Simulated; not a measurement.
# P2Fe2Se6, PBE: a self-consistent calculation at fixed positions

Program: an electronic-structure code (development build), plane waves with its own PAW datasets. The cell is strained, with displaced atoms. It was generated, and needn't be a real material.

## Input

Lengths are in Å, energies in eV and positions fractional. Keys for the starting density, mixing and convergence are left out.

```yaml
crystal:
  lattice:
    - [6.299716, -0.01198, -0.01893]
    - [-3.160233, 5.459499, -0.038207]
    - [-3.173258, 1.765836, 6.72236]
  atoms:
    - { symbol: P, position: [0.556949, 0.425367, 0.648534] }
    - { symbol: Fe, position: [0.844093, 0.166466, 0.502244] }
    - { symbol: Fe, position: [0.177203, 0.841663, 0.484287] }
    - { symbol: Se, position: [0.608277, 0.04669, 0.791432] }
    - { symbol: Se, position: [0.975575, 0.788954, 0.772591] }
    - { symbol: Se, position: [0.193477, 0.393739, 0.755885] }
    - { symbol: P, position: [0.483298, 0.568591, 0.367677] }
    - { symbol: Se, position: [0.434328, 0.870786, 0.242582] }
    - { symbol: Se, position: [0.069624, 0.273081, 0.242111] }
    - { symbol: Se, position: [0.720088, 0.573813, 0.256801] }
kpoints:
  mp_grid: { grid: [4, 4, 3], shift: [0.5, 0.5, 0.5] }
magnetization:
  spin_polarized: false
scf:
  occupations: { method: fermi_dirac }
  lower_state_search: "off"
hamiltonian:
  pseudopotentials: { kind: paw }
  xc: pbe
basis:
  ecutwfc: 420
```

## Result

- Free energy: -43281.5156 eV per cell, -4328.1516 eV per atom (its zero depends on the PAW datasets)
- Energy extrapolated to zero smearing: -43281.3259 eV per cell
- Valence electrons: 138
- k-points at the start of the run: 24
- Spin: not polarised

Electrons near each atom are the smooth valence density's integral over a sphere (radii in Å: P 1.39, Fe 1.40, Se 1.40). The spheres may overlap, only waves up to 11 Å⁻¹ are summed, and the values aren't ionic charges.

| Atom | Electrons |
|---|---|
| P 1 | 4.86 |
| Fe 2 | 15.27 |
| Fe 3 | 15.04 |
| Se 4 | 14.85 |
| Se 5 | 14.74 |
| Se 6 | 14.79 |
| P 7 | 6.36 |
| Se 8 | 15.44 |
| Se 9 | 14.91 |
| Se 10 | 15.30 |

Long-wave Fourier components of the smooth valence density, as its integral over the cell times exp(-iG·r), in electrons:

| h k l | d, Å | Re | Im |
|---|---|---|---|
| 0 0 1 | 6.728 | -27.5 | -1.61 |
| 0 1 0 | 5.287 | 9.35 | 2.91 |
| 1 -1 -1 | 5.270 | 2.78 | 3.27 |
| 1 0 0 | 5.239 | 12.5 | -0.10 |
| 1 0 -1 | 4.821 | -12.3 | -8.57 |
| 1 -1 0 | 4.812 | -11.5 | 12.8 |
| 0 1 1 | 4.763 | -1.38 | 9.51 |
| 0 1 -1 | 3.736 | -10.9 | -7.84 |
| 1 -1 -2 | 3.701 | -12.7 | -7.05 |
| 1 0 1 | 3.676 | -8.10 | 10.2 |
| 0 0 2 | 3.364 | -44.2 | 10.7 |
| 1 0 -2 | 3.265 | 9.69 | 0.78 |
| 1 -1 1 | 3.252 | 9.18 | -0.97 |
| 0 1 2 | 3.218 | 8.07 | 1.81 |

This state isn't known to be the ground state.
